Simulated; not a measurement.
# Sc4Pt6Si4, a composed functional: a self-consistent calculation at fixed positions

Program: an electronic-structure code (development build), plane waves with its own PAW datasets. The cell is a slab in vacuum. It was generated, and needn't be a real material.

## Input

Lengths are in Å, energies in eV and positions fractional. Keys for the starting density, mixing and convergence are left out.

```yaml
crystal:
  lattice:
    - [8.561968, 0.0, 0.0]
    - [-8.1e-05, 3.98142, 0.0]
    - [0.0, 0.0, 22.82870381]
  atoms:
    - { symbol: Sc, position: [0.16722, 0.994842, 0.56592542] }
    - { symbol: Sc, position: [0.833576, 0.004512, 0.62766173] }
    - { symbol: Sc, position: [0.332906, 0.000556, 0.42884896] }
    - { symbol: Sc, position: [0.669141, 0.990678, 0.48814958] }
    - { symbol: Pt, position: [0.403378, 0.509772, 0.51011779] }
    - { symbol: Pt, position: [0.579733, 0.488851, 0.40479929] }
    - { symbol: Pt, position: [0.080293, 0.496241, 0.37233827] }
    - { symbol: Pt, position: [0.918627, 0.516751, 0.54818637] }
    - { symbol: Pt, position: [0.99518, 0.016272, 0.46018724] }
    - { symbol: Pt, position: [0.503971, 0.013075, 0.59495045] }
    - { symbol: Si, position: [0.145401, 0.514659, 0.47896664] }
    - { symbol: Si, position: [0.847317, 0.510872, 0.43904299] }
    - { symbol: Si, position: [0.344369, 0.50956, 0.61690557] }
    - { symbol: Si, position: [0.645086, 0.486792, 0.57797683] }
kpoints:
  mp_grid: { grid: [2, 5, 1], shift: [0.5, 0.5, 0.0] }
magnetization:
  spin_polarized: false
scf:
  occupations: { method: gaussian, width: 0.0546 }
  lower_state_search: "off"
hamiltonian:
  pseudopotentials: { kind: paw }
  xc: { exchange: { rpbe: 0.52, pbe: 0.48 }, correlation: pbe }
efield:
  axis: 3
  dipole_correction: true
  amplitude: 0.17
basis:
  ecutwfc: 420
```

## Result

- Free energy: -86290.1049 eV per cell, -6163.5789 eV per atom (its zero depends on the PAW datasets)
- Energy extrapolated to zero smearing: -86290.0983 eV per cell
- Valence electrons: 168
- k-points at the start of the run: 5
- Spin: not polarised

Electrons near each atom are the smooth valence density's integral over a sphere (radii in Å: Sc 1.40, Pt 1.40, Si 1.40). The spheres may overlap, only waves up to 11 Å⁻¹ are summed, and the values aren't ionic charges.

| Atom | Electrons |
|---|---|
| Sc 1 | 9.60 |
| Sc 2 | 9.49 |
| Sc 3 | 9.51 |
| Sc 4 | 9.64 |
| Pt 5 | 17.25 |
| Pt 6 | 16.93 |
| Pt 7 | 16.84 |
| Pt 8 | 17.17 |
| Pt 9 | 17.37 |
| Pt 10 | 17.33 |
| Si 11 | 4.15 |
| Si 12 | 3.88 |
| Si 13 | 3.48 |
| Si 14 | 3.96 |

Long-wave Fourier components of the smooth valence density, as its integral over the cell times exp(-iG·r), in electrons:

| h k l | d, Å | Re | Im |
|---|---|---|---|
| 0 0 1 | 22.829 | -146 | -1.74 |
| 0 0 2 | 11.414 | 91.1 | 1.94 |
| 1 0 0 | 8.562 | 0.88 | -0.62 |
| 1 0 1 | 8.017 | -7.49 | -6.90 |
| 1 0 -1 | 8.017 | 7.63 | 8.34 |
| 0 0 3 | 7.610 | -29.5 | -0.17 |
| 1 0 2 | 6.849 | 8.23 | 8.83 |
| 1 0 -2 | 6.849 | -11.2 | -11.0 |
| 0 0 4 | 5.707 | -13.8 | -2.51 |
| 1 0 3 | 5.688 | -4.38 | -3.84 |
| 1 0 -3 | 5.688 | 5.78 | 7.28 |
| 1 0 4 | 4.749 | 0.36 | -4.18 |
| 1 0 -4 | 4.749 | 6.40 | -0.19 |
| 0 0 5 | 4.566 | 28.4 | 4.29 |

This state isn't known to be the ground state.
